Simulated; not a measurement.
# Br2Ba2H2, revPBE: a self-consistent calculation at fixed positions

Program: an electronic-structure code (development build), plane waves with its own PAW datasets. The cell is a known structure type with other elements put in, at an estimated volume. It was generated, and needn't be a real material.

## Input

Lengths are in Å, energies in eV and positions fractional. Keys for the starting density, mixing and convergence are left out.

```yaml
crystal:
  lattice:
    - [4.463925, 0.0, 0.0]
    - [0.0, 4.463925, 0.0]
    - [0.0, 0.0, 7.353183]
  atoms:
    - { symbol: Br, position: [0.25, 0.25, 0.6526] }
    - { symbol: Br, position: [0.75, 0.75, 0.3474] }
    - { symbol: Ba, position: [0.25, 0.25, 0.2091] }
    - { symbol: Ba, position: [0.75, 0.75, 0.7909] }
    - { symbol: H, position: [0.75, 0.25, 0.0] }
    - { symbol: H, position: [0.25, 0.75, 0.0] }
kpoints:
  mp_grid: { grid: [4, 4, 3], shift: [0.5, 0.5, 0.5] }
magnetization:
  spin_polarized: false
scf:
  occupations: { method: gaussian, width: 0.0151 }
  lower_state_search: "off"
hamiltonian:
  pseudopotentials: { kind: paw }
  xc: revpbe
basis:
  ecutwfc: 420
```

## Result

- Free energy: -17528.3841 eV per cell, -2921.3973 eV per atom (its zero depends on the PAW datasets)
- Energy extrapolated to zero smearing: -17528.3841 eV per cell
- Valence electrons: 36
- k-points at the start of the run: 6
- Spin: not polarised

Electrons near each atom are the smooth valence density's integral over a sphere (radii in Å: Br 1.40, Ba 1.40, H 0.66). The spheres may overlap, only waves up to 11 Å⁻¹ are summed, and the values aren't ionic charges.

| Atom | Electrons |
|---|---|
| Br 1 | 6.15 |
| Br 2 | 6.15 |
| Ba 3 | 7.36 |
| Ba 4 | 7.36 |
| H 5 | 0.64 |
| H 6 | 0.64 |

Long-wave Fourier components of the smooth valence density, as its integral over the cell times exp(-iG·r), in electrons:

| h k l | d, Å | Re | Im |
|---|---|---|---|
| 0 0 1 | 7.353 | -0.82 | 0.00 |
| 0 1 1 | 3.816 | -2.76 | 0.00 |
| 0 1 -1 | 3.816 | 2.76 | 0.00 |
| 1 0 1 | 3.816 | -2.76 | 0.00 |
| 1 0 -1 | 3.816 | 2.76 | 0.00 |
| 0 0 2 | 3.677 | -8.94 | 0.00 |
| 1 1 0 | 3.156 | -12.2 | 0.00 |
| 1 -1 0 | 3.156 | 12.2 | 0.00 |
| 1 1 1 | 2.901 | 3.15 | 0.00 |
| 1 1 -1 | 2.901 | 3.15 | 0.00 |
| 1 -1 1 | 2.901 | -3.15 | 0.00 |
| 1 -1 -1 | 2.901 | -3.15 | 0.00 |
| 0 1 2 | 2.838 | -7.89 | 0.00 |
| 0 1 -2 | 2.838 | 7.89 | 0.00 |

This state isn't known to be the ground state.
